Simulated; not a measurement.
# In4Cl4Te4, RPBE: a self-consistent calculation at fixed positions

Program: an electronic-structure code (development build), plane waves with its own PAW datasets. The cell is a known structure type with other elements put in, at an estimated volume. It was generated, and needn't be a real material.

## Input

Lengths are in Å, energies in eV and positions fractional. Keys for the starting density, mixing and convergence are left out.

```yaml
crystal:
  lattice:
    - [6.119748, 0.0, 0.0]
    - [0.0, 15.127868, 0.0]
    - [0.0, 0.0, 4.268765]
  atoms:
    - { symbol: In, position: [0.0208, 0.3135, 0.0] }
    - { symbol: In, position: [0.9792, 0.6865, 0.0] }
    - { symbol: In, position: [0.5208, 0.1865, 0.5] }
    - { symbol: In, position: [0.4792, 0.8135, 0.5] }
    - { symbol: Cl, position: [0.2636, 0.428, 0.0] }
    - { symbol: Cl, position: [0.7364, 0.572, 0.0] }
    - { symbol: Cl, position: [0.7636, 0.072, 0.5] }
    - { symbol: Cl, position: [0.2364, 0.928, 0.5] }
    - { symbol: Te, position: [0.245, 0.1563, 0.0] }
    - { symbol: Te, position: [0.755, 0.8437, 0.0] }
    - { symbol: Te, position: [0.745, 0.3437, 0.5] }
    - { symbol: Te, position: [0.255, 0.6563, 0.5] }
kpoints:
  mp_grid: { grid: [3, 2, 4], shift: [0.0, 0.5, 0.5] }
magnetization:
  spin_polarized: false
scf:
  occupations: { method: fermi_dirac, width: 0.0551 }
  lower_state_search: "off"
hamiltonian:
  pseudopotentials: { kind: paw }
  xc: rpbe
basis:
  ecutwfc: 420
```

## Result

- Free energy: -54721.1496 eV per cell, -4560.0958 eV per atom (its zero depends on the PAW datasets)
- Energy extrapolated to zero smearing: -54721.1496 eV per cell
- Valence electrons: 144
- k-points at the start of the run: 4
- Spin: not polarised

Electrons near each atom are the smooth valence density's integral over a sphere (radii in Å: In 1.40, Cl 1.28, Te 1.40). The spheres may overlap, only waves up to 11 Å⁻¹ are summed, and the values aren't ionic charges.

| Atom | Electrons |
|---|---|
| In 1 | 11.60 |
| In 2 | 11.60 |
| In 3 | 11.60 |
| In 4 | 11.60 |
| Cl 5 | 6.27 |
| Cl 6 | 6.27 |
| Cl 7 | 6.27 |
| Cl 8 | 6.27 |
| Te 9 | 14.17 |
| Te 10 | 14.17 |
| Te 11 | 14.17 |
| Te 12 | 14.17 |

Long-wave Fourier components of the smooth valence density, as the integral over the cell of the density times exp(-iG·r), in electrons:

| h k l | d, Å | Re | Im |
|---|---|---|---|
| 0 2 0 | 7.564 | -38.8 | 0.00 |
| 1 1 0 | 5.673 | -13.8 | 0.00 |
| 1 -1 0 | 5.673 | -13.8 | 0.00 |
| 1 2 0 | 4.758 | -25.8 | 0.00 |
| 1 -2 0 | 4.758 | 25.8 | 0.00 |
| 0 1 1 | 4.108 | -6.03 | 0.00 |
| 0 1 -1 | 4.108 | -6.03 | 0.00 |
| 1 3 0 | 3.892 | 32.3 | 0.00 |
| 1 -3 0 | 3.892 | 32.3 | 0.00 |
| 0 4 0 | 3.782 | -36.6 | 0.00 |
| 1 0 1 | 3.501 | 33.6 | 0.00 |
| 1 0 -1 | 3.501 | 33.6 | 0.00 |
| 1 1 1 | 3.411 | -46.0 | 0.00 |
| 1 1 -1 | 3.411 | -46.0 | 0.00 |

This state isn't known to be the ground state.
